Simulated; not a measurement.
# Sn2Ge2Y2, a composed functional: a self-consistent calculation at fixed positions

Program: an electronic-structure code (development build), plane waves with its own PAW datasets. The cell is a known structure type with other elements put in, at an estimated volume. It was generated, and needn't be a real material.

## Input

Lengths are in Å, energies in eV and positions fractional. Keys for the starting density, mixing and convergence are left out.

```yaml
crystal:
  lattice:
    - [4.719582, 0.0, 0.0]
    - [-2.359791, 4.087282, 0.0]
    - [0.0, 0.0, 7.667766]
  atoms:
    - { symbol: Sn, position: [0.3333, 0.6667, 0.059] }
    - { symbol: Sn, position: [0.6666, 0.3333, 0.559] }
    - { symbol: Ge, position: [0.3333, 0.6667, 0.444] }
    - { symbol: Ge, position: [0.6666, 0.3333, 0.944] }
    - { symbol: "Y", position: [0.0, 0.0, 0.247] }
    - { symbol: "Y", position: [0.0, 0.0, 0.747] }
kpoints:
  mp_grid: { grid: [5, 5, 3], shift: [0.0, 0.0, 0.0] }
magnetization:
  spin_polarized: false
scf:
  occupations: { method: fermi_dirac }
  lower_state_search: "off"
hamiltonian:
  pseudopotentials: { kind: paw }
  xc:
    exchange: { pbe: { weight: 1.0, kappa: 1.238, mu: 0.2395 } }
    correlation: pbesol
basis:
  ecutwfc: 420
```

## Result

- Free energy: -28493.3449 eV per cell, -4748.8908 eV per atom (its zero depends on the PAW datasets)
- Energy extrapolated to zero smearing: -28493.2698 eV per cell
- Valence electrons: 78
- k-points at the start of the run: 24
- Spin: not polarised

Electrons near each atom are the smooth valence density's integral over a sphere (radii in Å: Sn 1.40, Ge 1.40, Y 1.40). The spheres may overlap, only waves up to 11 Å⁻¹ are summed, and the values aren't ionic charges.

| Atom | Electrons |
|---|---|
| Sn 1 | 12.33 |
| Sn 2 | 12.33 |
| Ge 3 | 12.89 |
| Ge 4 | 12.89 |
| Y 5 | 8.92 |
| Y 6 | 8.92 |

Long-wave Fourier components of the smooth valence density, as its integral over the cell times exp(-iG·r), in electrons:

| h k l | d, Å | Re | Im |
|---|---|---|---|
| 0 1 0 | 4.087 | -7.36 | 0.00 |
| 1 0 0 | 4.087 | -7.37 | -0.01 |
| 1 -1 0 | 4.087 | -7.37 | -0.01 |
| 0 0 2 | 3.834 | 17.8 | 0.40 |
| 0 1 1 | 3.607 | 12.2 | -2.13 |
| 0 1 -1 | 3.607 | -12.2 | -2.13 |
| 1 0 1 | 3.607 | -12.2 | 2.12 |
| 1 0 -1 | 3.607 | 12.2 | 2.13 |
| 1 -1 1 | 3.607 | 12.2 | -2.12 |
| 1 -1 -1 | 3.607 | -12.2 | -2.13 |
| 0 1 2 | 2.796 | -22.2 | -1.19 |
| 0 1 -2 | 2.796 | -22.2 | 1.19 |
| 1 0 2 | 2.796 | -22.2 | -1.19 |
| 1 0 -2 | 2.796 | -22.2 | 1.18 |

This state isn't known to be the ground state.
